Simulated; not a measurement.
# S4Tl3Ta, PBE: a self-consistent calculation at fixed positions

Program: an electronic-structure code (development build), plane waves with its own PAW datasets. The cell is a crystal's, with a point defect. It was generated, and needn't be a real material.

## Input

Lengths are in Å, energies in eV and positions fractional. Keys for the starting density, mixing and convergence are left out.

```yaml
crystal:
  lattice:
    - [-3.859395, 3.860841, 3.748658]
    - [3.986634, -3.914969, 3.930025]
    - [3.823427, 3.879001, -3.802786]
  atoms:
    - { symbol: S, position: [0.331309, 0.339879, 0.361115] }
    - { symbol: Tl, position: [0.618975, 0.977845, 0.983678] }
    - { symbol: S, position: [0.004801, 0.004634, 0.660413] }
    - { symbol: S, position: [0.015316, 0.642591, 0.029798] }
    - { symbol: S, position: [0.005124, 0.5007, 0.497894] }
    - { symbol: Tl, position: [0.487953, 0.987428, 0.500592] }
    - { symbol: Tl, position: [0.504649, 0.495041, 0.010536] }
    - { symbol: Ta, position: [0.993638, 0.001753, 0.995581] }
kpoints:
  mp_grid: { grid: [4, 3, 4], shift: [0.0, 0.0, 0.5] }
magnetization:
  spin_polarized: false
scf:
  occupations: { method: fermi_dirac }
  lower_state_search: "off"
hamiltonian:
  pseudopotentials: { kind: paw }
  xc: pbe
basis:
  ecutwfc: 420
```

## Result

- Free energy: -47871.2286 eV per cell, -5983.9036 eV per atom (its zero depends on the PAW datasets)
- Energy extrapolated to zero smearing: -47871.1444 eV per cell
- Valence electrons: 76
- k-points at the start of the run: 24
- Spin: not polarised

Electrons near each atom are the smooth valence density's integral over a sphere (radii in Å: S 1.32, Tl 1.40, Ta 1.40). The spheres may overlap, only waves up to 11 Å⁻¹ are summed, and the values aren't ionic charges.

| Atom | Electrons |
|---|---|
| S 1 | 5.20 |
| Tl 2 | 11.40 |
| S 3 | 5.30 |
| S 4 | 5.11 |
| S 5 | 4.87 |
| Tl 6 | 11.16 |
| Tl 7 | 11.15 |
| Ta 8 | 11.35 |

Long-wave Fourier components of the smooth valence density, as the integral over the cell of the density times exp(-iG·r), in electrons:

| h k l | d, Å | Re | Im |
|---|---|---|---|
| 0 1 0 | 5.565 | 15.0 | 1.40 |
| 1 -1 0 | 5.521 | 4.98 | 4.95 |
| 0 1 -1 | 5.488 | 2.99 | -2.18 |
| 0 0 1 | 5.472 | 14.9 | 0.13 |
| 1 0 0 | 5.412 | -6.20 | 2.10 |
| 1 0 -1 | 5.386 | 5.26 | 5.89 |
| 1 -1 -1 | 3.903 | 18.3 | 3.82 |
| 1 -1 1 | 3.869 | 15.8 | 3.58 |
| 1 1 -1 | 3.837 | 16.4 | 3.61 |
| 1 -2 0 | 3.226 | -7.83 | 13.4 |
| 1 -2 1 | 3.202 | 1.20 | 12.2 |
| 0 2 -1 | 3.201 | 8.44 | -7.26 |
| 0 1 1 | 3.192 | -1.45 | 9.53 |
| 1 1 0 | 3.162 | -1.79 | 8.00 |

This state isn't known to be the ground state.
